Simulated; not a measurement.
# BeCl, a composed functional: a self-consistent calculation at fixed positions

Program: an electronic-structure code (development build), plane waves with its own PAW datasets. The cell is a known structure type with other elements put in, then strained and with its atoms displaced. It was generated, and needn't be a real material.

## Input

Lengths are in Å, energies in eV and positions fractional. Keys for the starting density, mixing and convergence are left out.

```yaml
crystal:
  lattice:
    - [3.197465, -0.013831, 0.010644]
    - [-0.013831, 3.189513, 0.002751]
    - [0.010644, 0.002751, 3.176897]
  atoms:
    - { symbol: Be, position: [0.945982, 0.03597, 0.998153] }
    - { symbol: Cl, position: [0.577526, 0.546283, 0.443723] }
kpoints:
  mp_grid: { grid: [6, 6, 6], shift: [0.5, 0.5, 0.0] }
magnetization:
  spin_polarized: false
scf:
  occupations: { method: fermi_dirac }
  lower_state_search: "off"
hamiltonian:
  pseudopotentials: { kind: paw }
  xc: { exchange: r2scan, correlation: pbesol }
basis:
  ecutwfc: 500
```

## Result

- Free energy: -1179.2405 eV per cell, -589.6202 eV per atom (its zero depends on the PAW datasets)
- Energy extrapolated to zero smearing: -1179.2260 eV per cell
- Valence electrons: 9
- k-points at the start of the run: 108
- Spin: not polarised

Electrons near each atom are the smooth valence density's integral over a sphere (radii in Å: Be 1.31, Cl 1.28). The spheres may overlap, only waves up to 11 Å⁻¹ are summed, and the values aren't ionic charges.

| Atom | Electrons |
|---|---|
| Be 1 | 1.23 |
| Cl 2 | 6.25 |

Long-wave Fourier components of the smooth valence density, as its integral over the cell times exp(-iG·r), in electrons:

| h k l | d, Å | Re | Im |
|---|---|---|---|
| 1 0 0 | 3.197 | -2.91 | 1.88 |
| 0 1 0 | 3.189 | -3.16 | 0.98 |
| 0 0 1 | 3.177 | -3.05 | -1.28 |
| 1 -1 0 | 2.268 | 2.05 | -0.41 |
| 1 0 1 | 2.261 | 2.07 | -0.28 |
| 0 1 1 | 2.253 | 2.08 | 0.13 |
| 0 1 -1 | 2.249 | 1.65 | -1.24 |
| 1 1 0 | 2.248 | 1.44 | -1.44 |
| 1 0 -1 | 2.246 | 1.32 | -1.54 |
| 1 -1 1 | 1.849 | -0.98 | -0.19 |
| 1 -1 -1 | 1.843 | -0.86 | 0.44 |
| 1 1 1 | 1.840 | -0.91 | 0.37 |
| 1 1 -1 | 1.830 | -0.48 | 0.80 |
| 2 0 0 | 1.599 | 0.12 | -0.36 |

This state isn't known to be the ground state.
